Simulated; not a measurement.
# Al2Tl4La4, a composed functional: a self-consistent calculation at fixed positions

Program: an electronic-structure code (development build), plane waves with its own PAW datasets. The cell is a known structure type with other elements put in, then strained and with its atoms displaced. It was generated, and needn't be a real material.

## Input

Lengths are in Å, energies in eV and positions fractional. Keys for the starting density, mixing and convergence are left out.

```yaml
crystal:
  lattice:
    - [0.047438, 6.212972, -0.037453]
    - [5.313139, -3.064229, 0.047787]
    - [2.038779, 0.065993, -8.30746]
  atoms:
    - { symbol: Al, position: [0.160141, 0.033863, 0.295459] }
    - { symbol: Al, position: [0.839416, 0.023454, 0.772561] }
    - { symbol: Tl, position: [0.255828, 0.273326, 0.516318] }
    - { symbol: Tl, position: [0.930268, 0.680775, 0.030786] }
    - { symbol: Tl, position: [0.737663, 0.746461, 0.438938] }
    - { symbol: Tl, position: [0.044349, 0.263036, 0.004541] }
    - { symbol: La, position: [0.503048, 0.703027, 0.135515] }
    - { symbol: La, position: [0.751485, 0.279083, 0.342828] }
    - { symbol: La, position: [0.5341, 0.284507, 0.838274] }
    - { symbol: La, position: [0.23104, 0.691446, 0.603095] }
kpoints:
  mp_grid: { grid: [2, 2, 1], shift: [0, 0, 0] }
magnetization:
  spin_polarized: false
scf:
  occupations: { method: fermi_dirac, width: 0.0475 }
hamiltonian:
  pseudopotentials: { kind: paw }
  xc:
    exchange: hjs_pbesol
    correlation: pbesol
    exx: { coeff: 0.19, omega: 0.286 }
basis:
  ecutwfc: 420
```

## Result

The hybrid ran on the mesh above. Its free energy and density were then corrected to a 4×4×2 mesh, by adding the change that a PBEsol run showed between the two meshes.

- Free energy: -71096.4295 eV per cell, -7109.6430 eV per atom (its zero depends on the PAW datasets)
- Valence electrons: 102
- k-points at the start of the run: 4
- Spin: not polarised

Electrons near each atom are the smooth valence density's integral over a sphere (radii in Å: Al 1.40, Tl 1.40, La 1.40). The spheres may overlap, only waves up to 11 Å⁻¹ are summed, and the values aren't ionic charges.

| Atom | Electrons |
|---|---|
| Al 1 | 2.19 |
| Al 2 | 1.92 |
| Tl 3 | 11.63 |
| Tl 4 | 11.51 |
| Tl 5 | 11.63 |
| Tl 6 | 11.51 |
| La 7 | 8.26 |
| La 8 | 8.24 |
| La 9 | 8.15 |
| La 10 | 8.20 |

Long-wave Fourier components of the smooth valence density, as its integral over the cell times exp(-iG·r), in electrons:

| h k l | d, Å | Re | Im |
|---|---|---|---|
| 0 0 1 | 8.318 | -1.20 | -7.07 |
| 1 0 0 | 5.359 | 6.10 | 3.40 |
| 1 -1 0 | 5.302 | 12.3 | 2.16 |
| 0 1 0 | 5.190 | -11.3 | -2.00 |
| 0 1 1 | 4.951 | 4.39 | -0.39 |
| 1 0 1 | 4.800 | 22.2 | 3.47 |
| 1 -1 -1 | 4.709 | -11.3 | 2.06 |
| 1 -1 1 | 4.266 | -2.12 | -3.91 |
| 1 0 -1 | 4.259 | -0.85 | 6.50 |
| 0 0 2 | 4.159 | 26.7 | 0.73 |
| 0 1 -1 | 4.004 | -9.20 | -1.49 |
| 0 1 2 | 3.692 | 7.77 | 5.87 |
| 1 0 2 | 3.516 | -0.16 | -8.24 |
| 1 -1 -2 | 3.460 | 6.42 | 0.80 |

This state isn't known to be the ground state.
